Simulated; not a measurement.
# CSnOH, PBE0: a self-consistent calculation at fixed positions

Program: an electronic-structure code (development build), plane waves with its own PAW datasets. The system is an isolated atom, molecule or cluster in a periodic box.

## Input

Lengths are in Å, energies in eV and positions fractional. Keys for the starting density, mixing and convergence are left out.

```yaml
crystal:
  lattice:
    - [9.530532, 0.0, 0.0]
    - [0.0, 11.063622, 0.0]
    - [0.0, 0.0, 12.352973]
  atoms:
    - { symbol: C, position: [0.461836174, 0.447180334, 0.621447821], spin: 1.0 }
    - { symbol: Sn, position: [0.4536719, 0.521484634, 0.484971333] }
    - { symbol: O, position: [0.447369109, 0.596508269, 0.35611242] }
    - { symbol: H, position: [0.552630891, 0.403491731, 0.64388758] }
kpoints:
  mp_grid: { grid: [1, 1, 1], shift: [0, 0, 0] }
magnetization:
  spin_polarized: true
scf:
  occupations: { method: fermi_dirac }
hamiltonian:
  pseudopotentials: { kind: paw }
  xc: pbe0
basis:
  ecutwfc: 420
```

## Result

- Free energy: -6853.8107 eV per cell, -1713.4527 eV per atom (its zero depends on the PAW datasets)
- Energy extrapolated to zero smearing: -6853.8107 eV per cell
- Valence electrons: 25
- k-points at the start of the run: 1
- Spin: collinear
- Total spin moment of the cell: about 1.0 μB

Electrons near each atom are the smooth valence density's integral over a sphere (radii in Å: C 1.06, Sn 1.40, O 0.95, H 0.66). The spheres may overlap, only waves up to 11 Å⁻¹ are summed, and the values aren't ionic charges. The spin moments are the program's own, from other spheres that don't overlap.

| Atom | Electrons | Spin moment, μB |
|---|---|---|
| C 1 | 3.89 | 0.12 |
| Sn 2 | 12.83 | 0.01 |
| O 3 | 5.59 | 0.10 |
| H 4 | 0.93 | 0.00 |

Long-wave Fourier components of the smooth valence density, as its integral over the cell times exp(-iG·r), in electrons:

| h k l | d, Å | Re | Im |
|---|---|---|---|
| 0 0 1 | 12.353 | -20.2 | -2.57 |
| 0 1 0 | 11.064 | -22.4 | 3.44 |
| 1 0 0 | 9.530 | -22.7 | -6.33 |
| 0 1 1 | 8.241 | 22.6 | -0.63 |
| 0 1 -1 | 8.241 | 14.1 | -4.45 |
| 1 0 1 | 7.546 | 16.9 | 7.49 |
| 1 0 -1 | 7.546 | 19.7 | 2.79 |
| 1 1 0 | 7.221 | 21.7 | 2.57 |
| 1 -1 0 | 7.221 | 18.9 | 8.82 |
| 1 1 1 | 6.234 | -20.4 | -5.17 |
| 1 1 -1 | 6.234 | -14.9 | 0.40 |
| 1 -1 1 | 6.234 | -10.8 | -7.73 |
| 1 -1 -1 | 6.234 | -20.6 | -6.29 |
| 0 0 2 | 6.176 | 9.80 | 3.34 |

This state isn't known to be the ground state.
